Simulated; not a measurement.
# Ca2Cu4O6, a composed functional: a self-consistent calculation at fixed positions

Program: an electronic-structure code (development build), plane waves with its own PAW datasets. The cell is a slab in vacuum. It was generated, and needn't be a real material.

## Input

Lengths are in Å, energies in eV and positions fractional. Keys for the starting density, mixing and convergence are left out.

```yaml
crystal:
  lattice:
    - [3.564093, 0.0, 0.0]
    - [-0.009197, 10.05484, 0.0]
    - [0.0, 0.0, 12.452437]
  atoms:
    - { symbol: Ca, position: [0.347729, 0.245961, 0.091362] }
    - { symbol: Ca, position: [0.609885, 0.740001, 0.253404] }
    - { symbol: Cu, position: [0.854381, 0.083169, 0.246294] }
    - { symbol: Cu, position: [0.869981, 0.430115, 0.246735] }
    - { symbol: Cu, position: [0.144988, 0.580981, 0.084357] }
    - { symbol: Cu, position: [0.142024, 0.894831, 0.090562] }
    - { symbol: O, position: [0.887507, 0.065284, 0.075558] }
    - { symbol: O, position: [0.837251, 0.422583, 0.084349] }
    - { symbol: O, position: [0.129798, 0.581783, 0.248734] }
    - { symbol: O, position: [0.141342, 0.912189, 0.257993] }
    - { symbol: O, position: [0.590765, 0.258742, 0.240709] }
    - { symbol: O, position: [0.413452, 0.755338, 0.091269] }
kpoints:
  mp_grid: { grid: [5, 2, 1], shift: [0.0, 0.5, 0.0] }
magnetization:
  spin_polarized: false
scf:
  occupations: { method: fermi_dirac }
  lower_state_search: "off"
hamiltonian:
  pseudopotentials: { kind: paw }
  xc: { exchange: r2scan, correlation: pbe }
basis:
  ecutwfc: 500
```

## Result

- Free energy: -33573.8325 eV per cell, -2797.8194 eV per atom (its zero depends on the PAW datasets)
- Energy extrapolated to zero smearing: -33573.6831 eV per cell
- Valence electrons: 132
- k-points at the start of the run: 5
- Spin: not polarised

Electrons near each atom are the smooth valence density's integral over a sphere (radii in Å: Ca 1.40, Cu 1.40, O 0.95). The spheres may overlap, only waves up to 11 Å⁻¹ are summed, and the values aren't ionic charges.

| Atom | Electrons |
|---|---|
| Ca 1 | 8.60 |
| Ca 2 | 8.59 |
| Cu 3 | 18.38 |
| Cu 4 | 18.90 |
| Cu 5 | 18.59 |
| Cu 6 | 19.11 |
| O 7 | 5.58 |
| O 8 | 5.60 |
| O 9 | 5.69 |
| O 10 | 5.58 |
| O 11 | 5.66 |
| O 12 | 5.76 |

Long-wave Fourier components of the smooth valence density, as its integral over the cell times exp(-iG·r), in electrons:

| h k l | d, Å | Re | Im |
|---|---|---|---|
| 0 0 1 | 12.452 | 55.9 | -98.2 |
| 0 1 0 | 10.055 | -2.60 | 4.08 |
| 0 1 1 | 7.823 | -2.72 | 11.0 |
| 0 1 -1 | 7.823 | 0.33 | 7.19 |
| 0 0 2 | 6.226 | -32.8 | -55.3 |
| 0 1 2 | 5.293 | 9.40 | 13.9 |
| 0 1 -2 | 5.293 | -8.03 | 11.7 |
| 0 2 0 | 5.027 | 18.4 | 0.72 |
| 0 2 1 | 4.662 | 6.61 | -13.0 |
| 0 2 -1 | 4.662 | 6.13 | 15.7 |
| 0 0 3 | 4.151 | -5.64 | 0.19 |
| 0 2 2 | 3.912 | -4.64 | -4.19 |
| 0 2 -2 | 3.912 | -9.04 | 6.92 |
| 0 1 3 | 3.837 | 18.9 | 0.72 |

This state isn't known to be the ground state.
